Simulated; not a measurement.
# YTl, PBE: a self-consistent calculation at fixed positions

Program: an electronic-structure code (development build), plane waves with its own PAW datasets. The cell is a slab in vacuum. It was generated, and needn't be a real material.

## Input

Lengths are in Å, energies in eV and positions fractional. Keys for the starting density, mixing and convergence are left out.

```yaml
crystal:
  lattice:
    - [3.709531, 0.0, 0.0]
    - [0.147489, -3.797096, 0.0]
    - [0.0, 0.0, 13.352288]
  atoms:
    - { symbol: "Y", position: [0.520977, 0.521097, 0.233628] }
    - { symbol: Tl, position: [0.956678, 0.060089, 0.096505] }
kpoints:
  mp_grid: { grid: [5, 5, 1], shift: [0.5, 0.5, 0.0] }
magnetization:
  spin_polarized: false
scf:
  occupations: { method: fermi_dirac }
  lower_state_search: "off"
hamiltonian:
  pseudopotentials: { kind: paw }
  xc: pbe
basis:
  ecutwfc: 420
```

## Result

- Free energy: -15291.7440 eV per cell, -7645.8720 eV per atom (its zero depends on the PAW datasets)
- Energy extrapolated to zero smearing: -15291.6949 eV per cell
- Valence electrons: 24
- k-points at the start of the run: 13
- Spin: not polarised

Electrons near each atom are the smooth valence density's integral over a sphere (radii in Å: Y 1.40, Tl 1.40). The spheres may overlap, only waves up to 11 Å⁻¹ are summed, and the values aren't ionic charges.

| Atom | Electrons |
|---|---|
| Y 1 | 8.78 |
| Tl 2 | 11.29 |

Long-wave Fourier components of the smooth valence density, as its integral over the cell times exp(-iG·r), in electrons:

| h k l | d, Å | Re | Im |
|---|---|---|---|
| 0 0 1 | 13.352 | 11.4 | -17.5 |
| 0 0 2 | 6.676 | -4.99 | -12.5 |
| 0 0 3 | 4.451 | -4.75 | -2.09 |
| 0 1 0 | 3.797 | 1.57 | -2.31 |
| 1 0 0 | 3.707 | 1.86 | 3.09 |
| 0 1 1 | 3.652 | 4.62 | -0.71 |
| 0 1 -1 | 3.652 | 6.51 | -4.12 |
| 1 0 1 | 3.572 | 7.75 | 3.39 |
| 1 0 -1 | 3.572 | 3.64 | 0.41 |
| 0 0 4 | 3.338 | -0.36 | -2.62 |
| 0 1 2 | 3.301 | 5.46 | -7.04 |
| 0 1 -2 | 3.301 | 10.4 | 3.65 |
| 1 0 2 | 3.241 | 9.93 | -5.52 |
| 1 0 -2 | 3.241 | 5.80 | 5.48 |

This state isn't known to be the ground state.
